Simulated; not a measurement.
# Br4Cr2, r2SCAN: a self-consistent calculation at fixed positions

Program: an electronic-structure code (development build), plane waves with its own PAW datasets. The cell is a known structure type with other elements put in, at an estimated volume. It was generated, and needn't be a real material.

## Input

Lengths are in Å, energies in eV and positions fractional. Keys for the starting density, mixing and convergence are left out.

```yaml
crystal:
  lattice:
    - [0.0, 0.0, 5.603618]
    - [5.629903, 0.0, 0.0]
    - [2.814951, 5.259394, -2.801809]
  atoms:
    - { symbol: Br, position: [0.11501, 0.09919, 0.23002] }
    - { symbol: Br, position: [0.88499, 0.90081, 0.76998] }
    - { symbol: Br, position: [0.38499, 0.32921, 0.76998] }
    - { symbol: Br, position: [0.61501, 0.67079, 0.23002] }
    - { symbol: Cr, position: [0.25, 0.0, 0.0] }
    - { symbol: Cr, position: [0.75, 0.0, 0.0] }
kpoints:
  mp_grid: { grid: [4, 4, 4], shift: [0.0, 0.0, 0.0] }
magnetization:
  spin_polarized: false
scf:
  occupations: { method: fermi_dirac }
  lower_state_search: "off"
hamiltonian:
  pseudopotentials: { kind: paw }
  xc: r2scan
basis:
  ecutwfc: 500
```

## Result

- Free energy: -17936.6442 eV per cell, -2989.4407 eV per atom (its zero depends on the PAW datasets)
- Energy extrapolated to zero smearing: -17936.4928 eV per cell
- Valence electrons: 56
- k-points at the start of the run: 18
- Spin: not polarised

Electrons near each atom are the smooth valence density's integral over a sphere (radii in Å: Br 1.40, Cr 1.40). The spheres may overlap, only waves up to 11 Å⁻¹ are summed, and the values aren't ionic charges.

| Atom | Electrons |
|---|---|
| Br 1 | 6.39 |
| Br 2 | 6.39 |
| Br 3 | 6.39 |
| Br 4 | 6.39 |
| Cr 5 | 14.19 |
| Cr 6 | 14.19 |

Long-wave Fourier components of the smooth valence density, as its integral over the cell times exp(-iG·r), in electrons:

| h k l | d, Å | Re | Im |
|---|---|---|---|
| 0 0 1 | 5.259 | 26.7 | 0.00 |
| 0 1 0 | 4.964 | 27.0 | 0.00 |
| 0 1 1 | 4.964 | 27.0 | 0.00 |
| 1 1 1 | 3.169 | -12.1 | 0.00 |
| 1 1 -1 | 3.169 | 12.1 | 0.00 |
| 1 -1 0 | 3.169 | 12.1 | 0.00 |
| 1 -1 -2 | 3.169 | -12.1 | 0.00 |
| 0 1 2 | 2.976 | 17.3 | 0.00 |
| 0 1 -1 | 2.976 | 17.3 | 0.00 |
| 0 2 1 | 2.815 | 9.15 | 0.00 |
| 2 0 -1 | 2.802 | -8.10 | 0.00 |
| 0 0 2 | 2.630 | 8.96 | 0.00 |
| 0 2 0 | 2.482 | 15.5 | 0.00 |
| 0 2 2 | 2.482 | 15.5 | 0.00 |

This state isn't known to be the ground state.
